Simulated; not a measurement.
# RbLa5, r2SCAN: a self-consistent calculation at fixed positions

Program: an electronic-structure code (development build), plane waves with its own PAW datasets. The cell is a known structure type with other elements put in, at an estimated volume. It was generated, and needn't be a real material.

## Input

Lengths are in Å, energies in eV and positions fractional. Keys for the starting density, mixing and convergence are left out.

```yaml
crystal:
  lattice:
    - [6.65958, 0.0, 0.0]
    - [-3.32979, 5.767367, 0.0]
    - [0.0, 0.0, 5.133956]
  atoms:
    - { symbol: Rb, position: [0.0, 0.0, 0.0] }
    - { symbol: La, position: [0.3333, 0.6667, 0.0] }
    - { symbol: La, position: [0.6666, 0.3333, 0.0] }
    - { symbol: La, position: [0.5, 0.0, 0.5] }
    - { symbol: La, position: [0.5, 0.5, 0.5] }
    - { symbol: La, position: [0.0, 0.5, 0.5] }
kpoints:
  mp_grid: { grid: [3, 3, 4], shift: [0.0, 0.0, 0.5] }
magnetization:
  spin_polarized: false
scf:
  occupations: { method: fermi_dirac }
  lower_state_search: "off"
hamiltonian:
  pseudopotentials: { kind: paw }
  xc: r2scan
basis:
  ecutwfc: 500
```

## Result

- Free energy: -34597.2588 eV per cell, -5766.2098 eV per atom (its zero depends on the PAW datasets)
- Energy extrapolated to zero smearing: -34597.0935 eV per cell
- Valence electrons: 64
- k-points at the start of the run: 8
- Spin: not polarised

Electrons near each atom are the smooth valence density's integral over a sphere (radii in Å: Rb 1.40, La 1.40). The spheres may overlap, only waves up to 11 Å⁻¹ are summed, and the values aren't ionic charges.

| Atom | Electrons |
|---|---|
| Rb 1 | 7.51 |
| La 2 | 8.55 |
| La 3 | 8.55 |
| La 4 | 8.54 |
| La 5 | 8.54 |
| La 6 | 8.54 |

Long-wave Fourier components of the smooth valence density, as its integral over the cell times exp(-iG·r), in electrons:

| h k l | d, Å | Re | Im |
|---|---|---|---|
| 0 1 0 | 5.767 | -9.32 | 0.00 |
| 1 0 0 | 5.767 | -9.33 | 0.00 |
| 1 -1 0 | 5.767 | -9.33 | 0.00 |
| 0 0 1 | 5.134 | -0.91 | 0.00 |
| 0 1 1 | 3.835 | 5.42 | 0.00 |
| 0 1 -1 | 3.835 | 5.42 | 0.00 |
| 1 0 1 | 3.835 | 5.41 | 0.00 |
| 1 0 -1 | 3.835 | 5.41 | 0.00 |
| 1 -1 1 | 3.835 | 5.41 | 0.00 |
| 1 -1 -1 | 3.835 | 5.41 | 0.00 |
| 1 1 0 | 3.330 | 9.69 | 0.00 |
| 1 -2 0 | 3.330 | 9.69 | 0.00 |
| 2 -1 0 | 3.330 | 9.69 | 0.01 |
| 0 2 0 | 2.884 | 11.4 | 0.00 |

This state isn't known to be the ground state.
